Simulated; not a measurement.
# WOBr4, HSE06: a self-consistent calculation at fixed positions

Program: an electronic-structure code (development build), plane waves with its own PAW datasets. The cell is a known structure type with other elements put in, at an estimated volume. It was generated, and needn't be a real material.

## Input

Lengths are in Å, energies in eV and positions fractional. Keys for the starting density, mixing and convergence are left out.

```yaml
crystal:
  lattice:
    - [0.0, 0.0, 4.242897]
    - [4.5031, -4.5031, 2.121449]
    - [4.5031, 4.5031, -2.121449]
  atoms:
    - { symbol: W, position: [0.0, 0.0, 0.0], spin: 1.0 }
    - { symbol: O, position: [0.545, 0.0, 0.0] }
    - { symbol: Br, position: [0.3373, 0.8085, 0.3253] }
    - { symbol: Br, position: [0.1458, 0.6747, 0.8085] }
    - { symbol: Br, position: [0.8205, 0.1915, 0.6747] }
    - { symbol: Br, position: [0.012, 0.3253, 0.1915] }
kpoints:
  mp_grid: { grid: [3, 2, 2], shift: [0, 0, 0] }
magnetization:
  spin_polarized: true
scf:
  occupations: { method: fermi_dirac, width: 0.1005 }
hamiltonian:
  pseudopotentials: { kind: paw }
  xc: hse06
basis:
  ecutwfc: 420
```

## Result

The hybrid ran on the mesh above. Its free energy and density were then corrected to a 5×3×3 mesh, by adding the change that a PBE run showed between the two meshes.

- Free energy: -22094.7823 eV per cell, -3682.4637 eV per atom (its zero depends on the PAW datasets)
- Valence electrons: 48
- k-points at the start of the run: 8
- Spin: collinear, with every site's spin moment under 0.01 μB

Electrons near each atom are the smooth valence density's integral over a sphere (radii in Å: W 1.40, O 0.95, Br 1.40). The spheres may overlap, only waves up to 11 Å⁻¹ are summed, and the values aren't ionic charges.

| Atom | Electrons |
|---|---|
| W 1 | 12.35 |
| O 2 | 5.60 |
| Br 3 | 6.12 |
| Br 4 | 6.12 |
| Br 5 | 6.12 |
| Br 6 | 6.12 |

Long-wave Fourier components of the smooth valence density, as its integral over the cell times exp(-iG·r), in electrons:

| h k l | d, Å | Re | Im |
|---|---|---|---|
| 0 0 1 | 6.368 | 16.2 | 0.00 |
| 0 1 0 | 6.368 | 16.2 | 0.00 |
| 0 1 1 | 4.503 | 12.0 | 0.00 |
| 0 1 -1 | 4.503 | 12.0 | 0.00 |
| 1 0 0 | 3.838 | 10.2 | -1.87 |
| 1 0 -1 | 3.838 | 10.2 | -1.87 |
| 1 1 0 | 3.838 | 10.2 | -1.87 |
| 1 1 -1 | 3.838 | 10.2 | -1.87 |
| 0 0 2 | 3.184 | 3.63 | 0.00 |
| 0 2 0 | 3.184 | 3.63 | 0.00 |
| 1 0 1 | 2.921 | 1.86 | 1.70 |
| 1 0 -2 | 2.921 | -5.40 | 5.61 |
| 1 1 1 | 2.921 | -5.40 | 5.61 |
| 1 1 -2 | 2.921 | 1.86 | 1.70 |

This state isn't known to be the ground state.
